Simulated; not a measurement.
# Eu2O4V, PBE: a self-consistent calculation at fixed positions

Program: an electronic-structure code (development build), plane waves with its own PAW datasets. The cell is strained, with displaced atoms. It was generated, and needn't be a real material.

## Input

Lengths are in Å, energies in eV and positions fractional. Keys for the starting density, mixing and convergence are left out.

```yaml
crystal:
  lattice:
    - [0.00475, 3.893286, 0.015391]
    - [3.844731, 0.00475, 0.022449]
    - [1.888911, 1.924453, -6.271518]
  atoms:
    - { symbol: Eu, position: [0.319005, 0.39809, 0.262148] }
    - { symbol: Eu, position: [0.631409, 0.650018, 0.714465] }
    - { symbol: O, position: [0.487506, 0.996723, 0.996094] }
    - { symbol: O, position: [0.007551, 0.548159, 0.971596] }
    - { symbol: V, position: [0.004636, 0.004904, 0.985072] }
    - { symbol: O, position: [0.119509, 0.215892, 0.660069] }
    - { symbol: O, position: [0.82454, 0.88987, 0.361174] }
kpoints:
  mp_grid: { grid: [5, 5, 3], shift: [0.0, 0.5, 0.0] }
magnetization:
  spin_polarized: false
scf:
  occupations: { method: fermi_dirac }
  lower_state_search: "off"
hamiltonian:
  pseudopotentials: { kind: paw }
  xc: pbe
basis:
  ecutwfc: 420
```

## Result

- Free energy: -22711.2870 eV per cell, -3244.4696 eV per atom (its zero depends on the PAW datasets)
- Energy extrapolated to zero smearing: -22710.4940 eV per cell
- Valence electrons: 71
- k-points at the start of the run: 38
- Spin: not polarised

Electrons near each atom are the smooth valence density's integral over a sphere (radii in Å: Eu 1.40, O 0.95, V 1.40). The spheres may overlap, only waves up to 11 Å⁻¹ are summed, and the values aren't ionic charges.

| Atom | Electrons |
|---|---|
| Eu 1 | 14.75 |
| Eu 2 | 14.81 |
| O 3 | 5.75 |
| O 4 | 5.78 |
| V 5 | 13.26 |
| O 6 | 5.60 |
| O 7 | 5.59 |

Long-wave Fourier components of the smooth valence density, as its integral over the cell times exp(-iG·r), in electrons:

| h k l | d, Å | Re | Im |
|---|---|---|---|
| 0 0 1 | 6.290 | 11.6 | 2.36 |
| 1 0 0 | 3.727 | 2.92 | -1.84 |
| 1 0 1 | 3.711 | -4.11 | -2.78 |
| 0 1 0 | 3.689 | -1.16 | 2.01 |
| 0 1 1 | 3.665 | -0.55 | 0.98 |
| 0 0 2 | 3.145 | -4.44 | 1.00 |
| 1 0 -1 | 2.864 | 16.0 | -2.95 |
| 0 1 -1 | 2.850 | 14.5 | 0.01 |
| 1 0 2 | 2.842 | 13.1 | 5.93 |
| 0 1 2 | 2.818 | 16.4 | 5.05 |
| 1 1 1 | 2.739 | 25.1 | 0.03 |
| 1 -1 0 | 2.732 | 23.4 | 8.07 |
| 1 1 0 | 2.524 | -6.57 | 0.98 |
| 1 -1 1 | 2.509 | -4.43 | -3.29 |

This state isn't known to be the ground state.
